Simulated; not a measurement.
# Ca2In4P4, revPBE: a self-consistent calculation at fixed positions

Program: an electronic-structure code (development build), plane waves with its own PAW datasets. The cell is strained, with displaced atoms. It was generated, and needn't be a real material.

## Input

Lengths are in Å, energies in eV and positions fractional. Keys for the starting density, mixing and convergence are left out.

```yaml
crystal:
  lattice:
    - [2.005723, 3.47376, -0.001197]
    - [-2.004161, 3.472858, 0.000143]
    - [-0.005802, -0.002633, 17.33971]
  atoms:
    - { symbol: Ca, position: [0.994472, 0.003166, 0.479896] }
    - { symbol: Ca, position: [0.005014, 0.984495, 0.020813] }
    - { symbol: In, position: [0.735888, 0.618229, 0.332983] }
    - { symbol: In, position: [0.321126, 0.378783, 0.818643] }
    - { symbol: In, position: [0.667855, 0.712784, 0.176069] }
    - { symbol: In, position: [0.351149, 0.356121, 0.668804] }
    - { symbol: P, position: [0.391138, 0.30114, 0.413665] }
    - { symbol: P, position: [0.627512, 0.66167, 0.894295] }
    - { symbol: P, position: [0.222054, 0.42184, 0.10296] }
    - { symbol: P, position: [0.712083, 0.555416, 0.591276] }
kpoints:
  mp_grid: { grid: [5, 5, 1], shift: [0.0, 0.0, 0.5] }
magnetization:
  spin_polarized: false
scf:
  occupations: { method: fermi_dirac }
  lower_state_search: "off"
hamiltonian:
  pseudopotentials: { kind: paw }
  xc: revpbe
basis:
  ecutwfc: 420
```

## Result

- Free energy: -29089.9217 eV per cell, -2908.9922 eV per atom (its zero depends on the PAW datasets)
- Energy extrapolated to zero smearing: -29089.8999 eV per cell
- Valence electrons: 92
- k-points at the start of the run: 13
- Spin: not polarised

Electrons near each atom are the smooth valence density's integral over a sphere (radii in Å: Ca 1.40, In 1.40, P 1.39). The spheres may overlap, only waves up to 11 Å⁻¹ are summed, and the values aren't ionic charges.

| Atom | Electrons |
|---|---|
| Ca 1 | 8.74 |
| Ca 2 | 8.58 |
| In 3 | 11.47 |
| In 4 | 11.54 |
| In 5 | 11.58 |
| In 6 | 11.57 |
| P 7 | 4.68 |
| P 8 | 4.47 |
| P 9 | 4.77 |
| P 10 | 4.56 |

Long-wave Fourier components of the smooth valence density, as the integral over the cell of the density times exp(-iG·r), in electrons:

| h k l | d, Å | Re | Im |
|---|---|---|---|
| 0 0 1 | 17.340 | -2.09 | -2.00 |
| 0 0 2 | 8.670 | -3.42 | -0.51 |
| 0 0 3 | 5.780 | -1.73 | -7.58 |
| 0 0 4 | 4.335 | -10.1 | -0.15 |
| 1 0 0 | 3.474 | -4.83 | 1.51 |
| 1 1 0 | 3.473 | -6.97 | 3.58 |
| 0 1 0 | 3.472 | -13.6 | 1.34 |
| 0 0 5 | 3.468 | 3.77 | -6.76 |
| 1 0 -1 | 3.406 | -21.5 | 3.07 |
| 1 1 -1 | 3.406 | 19.1 | -4.58 |
| 1 1 1 | 3.405 | -21.0 | 5.04 |
| 1 0 1 | 3.405 | 22.5 | -7.92 |
| 0 1 1 | 3.405 | 21.7 | -0.53 |
| 0 1 -1 | 3.404 | -17.9 | 9.16 |

This state isn't known to be the ground state.
